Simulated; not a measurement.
# Ho2I6, a composed functional: a self-consistent calculation at fixed positions

Program: an electronic-structure code (development build), plane waves with its own PAW datasets. The cell is a known structure type with other elements put in, at an estimated volume. It was generated, and needn't be a real material.

## Input

Lengths are in Å, energies in eV and positions fractional. Keys for the starting density, mixing and convergence are left out.

```yaml
crystal:
  lattice:
    - [0.0, 4.31762921, 0.0]
    - [6.988714, -2.1588146, 0.0]
    - [0.0, 0.0, -9.98102659]
  atoms:
    - { symbol: Ho, position: [0.2562, 0.5124, 0.75] }
    - { symbol: Ho, position: [0.7438, 0.4876, 0.25] }
    - { symbol: I, position: [0.9211, 0.8422, 0.75] }
    - { symbol: I, position: [0.0789, 0.1578, 0.25] }
    - { symbol: I, position: [0.3557, 0.7114, 0.0661] }
    - { symbol: I, position: [0.6443, 0.2886, 0.5661] }
    - { symbol: I, position: [0.3557, 0.7114, 0.4339] }
    - { symbol: I, position: [0.6443, 0.2886, 0.9339] }
kpoints:
  mp_grid: { grid: [4, 3, 2], shift: [0.5, 0.5, 0.0] }
magnetization:
  spin_polarized: false
scf:
  occupations: { method: fermi_dirac }
  lower_state_search: "off"
hamiltonian:
  pseudopotentials: { kind: paw }
  xc:
    exchange: { pbe: { weight: 1.0, kappa: 0.818, mu: 0.1303 } }
    correlation: pbesol
basis:
  ecutwfc: 420
```

## Result

- Free energy: -67074.5140 eV per cell, -8384.3143 eV per atom (its zero depends on the PAW datasets)
- Energy extrapolated to zero smearing: -67073.7328 eV per cell
- Valence electrons: 144
- k-points at the start of the run: 12
- Spin: not polarised

Electrons near each atom are the smooth valence density's integral over a sphere (radii in Å: Ho 1.40, I 1.40). The spheres may overlap, only waves up to 11 Å⁻¹ are summed, and the values aren't ionic charges.

| Atom | Electrons |
|---|---|
| Ho 1 | 18.76 |
| Ho 2 | 18.76 |
| I 3 | 15.07 |
| I 4 | 15.07 |
| I 5 | 15.07 |
| I 6 | 15.07 |
| I 7 | 15.07 |
| I 8 | 15.07 |

Long-wave Fourier components of the smooth valence density, as the integral over the cell of the density times exp(-iG·r), in electrons:

| h k l | d, Å | Re | Im |
|---|---|---|---|
| 0 1 0 | 6.989 | -35.5 | 0.00 |
| 0 1 1 | 5.725 | -4.41 | 0.00 |
| 0 1 -1 | 5.725 | 4.41 | 0.00 |
| 0 0 2 | 4.990 | -24.8 | 0.00 |
| 1 -1 0 | 4.125 | -10.1 | 0.00 |
| 1 0 0 | 4.125 | -10.1 | 0.00 |
| 0 1 2 | 4.061 | 9.99 | 0.00 |
| 0 1 -2 | 4.061 | 9.99 | 0.00 |
| 1 -1 1 | 3.812 | -4.01 | 0.00 |
| 1 -1 -1 | 3.812 | 4.01 | 0.00 |
| 1 0 1 | 3.812 | 4.01 | 0.00 |
| 1 0 -1 | 3.812 | -4.01 | 0.00 |
| 0 2 0 | 3.494 | -20.0 | 0.00 |
| 0 2 1 | 3.298 | -23.8 | 0.00 |

This state isn't known to be the ground state. Spin polarisation was switched off, and a magnetic state may lie much lower.
